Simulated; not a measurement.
# Ca2Mg4Sb4, r2SCAN: a self-consistent calculation at fixed positions

Program: an electronic-structure code (development build), plane waves with its own PAW datasets. The cell is a slab in vacuum. It was generated, and needn't be a real material.

## Input

Lengths are in Å, energies in eV and positions fractional. Keys for the starting density, mixing and convergence are left out.

```yaml
crystal:
  lattice:
    - [7.921908, 0.0, 0.0]
    - [0.077521, 7.597032, 0.0]
    - [0.0, 0.0, 15.002574]
  atoms:
    - { symbol: Ca, position: [0.004573, 0.251746, 0.085476] }
    - { symbol: Ca, position: [0.989094, 0.745311, 0.234603] }
    - { symbol: Mg, position: [0.617196, 0.584766, 0.079117] }
    - { symbol: Mg, position: [0.617712, 0.065761, 0.244567] }
    - { symbol: Mg, position: [0.368683, 0.909173, 0.076471] }
    - { symbol: Mg, position: [0.365397, 0.392404, 0.223984] }
    - { symbol: Sb, position: [0.259491, 0.577394, 0.069529] }
    - { symbol: Sb, position: [0.236367, 0.073566, 0.226504] }
    - { symbol: Sb, position: [0.751323, 0.906153, 0.072876] }
    - { symbol: Sb, position: [0.767966, 0.406415, 0.219819] }
kpoints:
  mp_grid: { grid: [3, 3, 1], shift: [0.0, 0.0, 0.0] }
magnetization:
  spin_polarized: false
scf:
  occupations: { method: fermi_dirac }
  lower_state_search: "off"
hamiltonian:
  pseudopotentials: { kind: paw }
  xc: r2scan
basis:
  ecutwfc: 500
```

## Result

- Free energy: -37348.1753 eV per cell, -3734.8175 eV per atom (its zero depends on the PAW datasets)
- Energy extrapolated to zero smearing: -37348.1721 eV per cell
- Valence electrons: 120
- k-points at the start of the run: 5
- Spin: not polarised

Electrons near each atom are the smooth valence density's integral over a sphere (radii in Å: Ca 1.40, Mg 1.40, Sb 1.40). The spheres may overlap, only waves up to 11 Å⁻¹ are summed, and the values aren't ionic charges.

| Atom | Electrons |
|---|---|
| Ca 1 | 8.36 |
| Ca 2 | 8.30 |
| Mg 3 | 8.91 |
| Mg 4 | 8.72 |
| Mg 5 | 8.85 |
| Mg 6 | 8.84 |
| Sb 7 | 13.22 |
| Sb 8 | 13.25 |
| Sb 9 | 13.17 |
| Sb 10 | 13.22 |

Long-wave Fourier components of the smooth valence density, as the integral over the cell of the density times exp(-iG·r), in electrons:

| h k l | d, Å | Re | Im |
|---|---|---|---|
| 0 0 1 | 15.003 | 59.9 | -84.7 |
| 1 0 0 | 7.921 | -6.52 | -0.89 |
| 0 1 0 | 7.597 | 0.78 | 0.48 |
| 0 0 2 | 7.501 | -20.8 | -59.0 |
| 1 0 1 | 7.005 | -4.75 | 2.36 |
| 1 0 -1 | 7.005 | -4.46 | -4.59 |
| 0 1 1 | 6.778 | -10.3 | 9.60 |
| 0 1 -1 | 6.778 | 5.97 | 12.9 |
| 1 1 0 | 5.511 | -2.32 | -2.00 |
| 1 -1 0 | 5.455 | 1.21 | 1.83 |
| 1 0 2 | 5.447 | -2.59 | 2.80 |
| 1 0 -2 | 5.447 | -1.09 | -4.45 |
| 0 1 2 | 5.338 | 3.00 | 25.0 |
| 0 1 -2 | 5.338 | -9.13 | 19.4 |

This state isn't known to be the ground state.
